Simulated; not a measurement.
# LuP, a composed functional: a self-consistent calculation at fixed positions

Program: an electronic-structure code (development build), plane waves with its own PAW datasets. The cell is a known structure type with other elements put in, at an estimated volume. It was generated, and needn't be a real material.

## Input

Lengths are in Å, energies in eV and positions fractional. Keys for the starting density, mixing and convergence are left out.

```yaml
crystal:
  lattice:
    - [0.0, 2.816053, 2.816053]
    - [2.816053, 0.0, 2.816053]
    - [2.816053, 2.816053, 0.0]
  atoms:
    - { symbol: Lu, position: [0.5, 0.5, 0.5] }
    - { symbol: P, position: [0.0, 0.0, 0.0] }
kpoints:
  mp_grid: { grid: [6, 6, 6], shift: [0.0, 0.0, 0.0] }
magnetization:
  spin_polarized: false
scf:
  occupations: { method: cold, width: 0.01 }
  lower_state_search: "off"
hamiltonian:
  pseudopotentials: { kind: paw }
  xc:
    exchange: { pbe: { weight: 1.0, kappa: 0.793, mu: 0.1929 } }
    correlation: lda
basis:
  ecutwfc: 420
```

## Result

- Free energy: -15547.9480 eV per cell, -7773.9740 eV per atom (its zero depends on the PAW datasets)
- Energy extrapolated to zero smearing: -15547.9480 eV per cell
- Valence electrons: 30
- k-points at the start of the run: 16
- Spin: not polarised

Electrons near each atom are the smooth valence density's integral over a sphere (radii in Å: Lu 1.40, P 1.39). The spheres may overlap, only waves up to 11 Å⁻¹ are summed, and the values aren't ionic charges.

| Atom | Electrons |
|---|---|
| Lu 1 | 22.82 |
| P 2 | 4.71 |

Long-wave Fourier components of the smooth valence density, as its integral over the cell times exp(-iG·r), in electrons:

| h k l | d, Å | Re | Im |
|---|---|---|---|
| 0 0 1 | 3.252 | -15.7 | 0.00 |
| 0 1 0 | 3.252 | -15.7 | 0.00 |
| 1 0 0 | 3.252 | -15.7 | 0.00 |
| 1 1 1 | 3.252 | -15.7 | 0.00 |
| 0 1 1 | 2.816 | 18.2 | 0.00 |
| 1 0 1 | 2.816 | 18.2 | 0.00 |
| 1 1 0 | 2.816 | 18.2 | 0.00 |
| 0 1 -1 | 1.991 | 12.8 | 0.00 |
| 1 0 -1 | 1.991 | 12.8 | 0.00 |
| 1 1 2 | 1.991 | 12.8 | 0.00 |
| 1 2 1 | 1.991 | 12.8 | 0.00 |
| 1 -1 0 | 1.991 | 12.8 | 0.00 |
| 2 1 1 | 1.991 | 12.8 | 0.00 |
| 0 2 1 | 1.698 | -10.5 | 0.00 |

This state isn't known to be the ground state.
